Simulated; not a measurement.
# K2LiAlF6, PBE: a self-consistent calculation at fixed positions

Program: an electronic-structure code (development build), plane waves with its own PAW datasets. The cell is strained, with displaced atoms. It was generated, and needn't be a real material.

## Input

Lengths are in Å, energies in eV and positions fractional. Keys for the starting density, mixing and convergence are left out.

```yaml
crystal:
  lattice:
    - [-0.077492, 4.10556, 4.076786]
    - [3.930563, 0.060851, 3.938443]
    - [3.863798, 3.900453, 0.127616]
  atoms:
    - { symbol: K, position: [0.258821, 0.25605, 0.2549] }
    - { symbol: K, position: [0.75617, 0.747524, 0.753582] }
    - { symbol: Li, position: [0.48547, 0.502588, 0.51553] }
    - { symbol: Al, position: [0.009819, 0.979282, 0.002377] }
    - { symbol: F, position: [0.766071, 0.236105, 0.253364] }
    - { symbol: F, position: [0.240758, 0.769771, 0.224792] }
    - { symbol: F, position: [0.23676, 0.748876, 0.770574] }
    - { symbol: F, position: [0.7586, 0.230727, 0.749821] }
    - { symbol: F, position: [0.209701, 0.239052, 0.788407] }
    - { symbol: F, position: [0.765664, 0.761395, 0.238652] }
kpoints:
  mp_grid: { grid: [4, 4, 4], shift: [0.0, 0.5, 0.0] }
magnetization:
  spin_polarized: false
scf:
  occupations: { method: fermi_dirac }
  lower_state_search: "off"
hamiltonian:
  pseudopotentials: { kind: paw }
  xc: pbe
basis:
  ecutwfc: 420
```

## Result

- Free energy: -8682.8088 eV per cell, -868.2809 eV per atom (its zero depends on the PAW datasets)
- Energy extrapolated to zero smearing: -8682.8088 eV per cell
- Valence electrons: 66
- k-points at the start of the run: 32
- Spin: not polarised

Electrons near each atom are the smooth valence density's integral over a sphere (radii in Å: K 1.40, Li 1.40, Al 1.40, F 0.96). The spheres may overlap, only waves up to 11 Å⁻¹ are summed, and the values aren't ionic charges.

| Atom | Electrons |
|---|---|
| K 1 | 7.87 |
| K 2 | 7.87 |
| Li 3 | 3.18 |
| Al 4 | 3.92 |
| F 5 | 6.73 |
| F 6 | 6.77 |
| F 7 | 6.77 |
| F 8 | 6.73 |
| F 9 | 6.77 |
| F 10 | 6.76 |

Long-wave Fourier components of the smooth valence density, as its integral over the cell times exp(-iG·r), in electrons:

| h k l | d, Å | Re | Im |
|---|---|---|---|
| 1 0 0 | 4.722 | 3.10 | -0.04 |
| 1 1 1 | 4.601 | 0.85 | 0.04 |
| 0 1 0 | 4.508 | 1.59 | 0.15 |
| 0 0 1 | 4.407 | 2.56 | 0.04 |
| 1 0 1 | 3.964 | 3.04 | -1.32 |
| 1 1 0 | 3.937 | 3.32 | 0.51 |
| 0 1 1 | 3.934 | 2.82 | 0.59 |
| 2 1 1 | 2.892 | 1.35 | -3.29 |
| 1 -1 0 | 2.844 | 1.12 | 1.16 |
| 1 0 -1 | 2.784 | 1.64 | -3.02 |
| 1 2 1 | 2.782 | 0.81 | -0.08 |
| 1 1 2 | 2.743 | 0.88 | -2.72 |
| 0 1 -1 | 2.704 | 1.17 | 1.59 |
| 2 0 1 | 2.458 | -0.09 | -0.34 |

This state isn't known to be the ground state.
